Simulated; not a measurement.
# Ge4Cl4O2, r2SCAN: a self-consistent calculation at fixed positions

Program: an electronic-structure code (development build), plane waves with its own PAW datasets. The cell is a known structure type with other elements put in, at an estimated volume, with no exact symmetry. It was generated, and needn't be a real material.

## Input

Lengths are in Å, energies in eV and positions fractional. Keys for the starting density, mixing and convergence are left out.

```yaml
crystal:
  lattice:
    - [-3.97626792, 5.08401948, 0.13543008]
    - [3.99221408, 0.14929547, 5.1324513]
    - [4.11469013, 5.1917513, 0.05340109]
  atoms:
    - { symbol: Ge, position: [0.482567, 0.95472, 0.526286] }
    - { symbol: Ge, position: [0.475681, 0.016456, 0.007004] }
    - { symbol: Ge, position: [0.990846, 0.50093, 0.50032] }
    - { symbol: Ge, position: [0.485768, 0.499083, 0.503252] }
    - { symbol: Cl, position: [0.30585, 0.634958, 0.903403] }
    - { symbol: Cl, position: [0.926602, 0.819323, 0.370444] }
    - { symbol: Cl, position: [0.709881, 0.375937, 0.014352] }
    - { symbol: Cl, position: [0.087403, 0.142791, 0.649199] }
    - { symbol: O, position: [0.617169, 0.247961, 0.64046] }
    - { symbol: O, position: [0.403857, 0.739184, 0.393036] }
kpoints:
  mp_grid: { grid: [4, 4, 4], shift: [0.5, 0.0, 0.5] }
magnetization:
  spin_polarized: false
scf:
  occupations: { method: methfessel_paxton, width: 0.0715 }
  lower_state_search: "off"
hamiltonian:
  pseudopotentials: { kind: paw }
  xc: r2scan
basis:
  ecutwfc: 500
```

## Result

- Free energy: -22681.7579 eV per cell, -2268.1758 eV per atom (its zero depends on the PAW datasets)
- Energy extrapolated to zero smearing: -22681.7579 eV per cell
- Valence electrons: 96
- k-points at the start of the run: 32
- Spin: not polarised

Electrons near each atom are the smooth valence density's integral over a sphere (radii in Å: Ge 1.40, Cl 1.28, O 0.95). The spheres may overlap, only waves up to 11 Å⁻¹ are summed, and the values aren't ionic charges.

| Atom | Electrons |
|---|---|
| Ge 1 | 13.00 |
| Ge 2 | 12.73 |
| Ge 3 | 12.93 |
| Ge 4 | 13.37 |
| Cl 5 | 6.29 |
| Cl 6 | 6.36 |
| Cl 7 | 6.22 |
| Cl 8 | 6.26 |
| O 9 | 5.70 |
| O 10 | 5.82 |

Long-wave Fourier components of the smooth valence density, as its integral over the cell times exp(-iG·r), in electrons:

| h k l | d, Å | Re | Im |
|---|---|---|---|
| 0 1 1 | 5.482 | 25.7 | -5.94 |
| 1 0 0 | 5.457 | -26.0 | -3.23 |
| 0 0 1 | 5.450 | -28.8 | 5.71 |
| 1 -1 0 | 5.271 | -25.8 | -1.60 |
| 0 1 0 | 5.170 | -2.64 | 2.92 |
| 1 0 1 | 5.134 | -0.18 | -1.64 |
| 1 -1 -1 | 4.044 | -4.09 | -3.28 |
| 1 1 1 | 3.713 | 2.69 | 4.40 |
| 1 -1 1 | 3.577 | -5.08 | -7.45 |
| 0 1 2 | 3.220 | -23.5 | -3.99 |
| 1 0 -1 | 3.218 | -2.41 | 2.77 |
| 1 -2 -1 | 3.153 | 2.69 | -8.78 |
| 2 -1 0 | 3.135 | 22.9 | -2.96 |
| 1 1 0 | 3.072 | -5.91 | -4.52 |

This state isn't known to be the ground state.
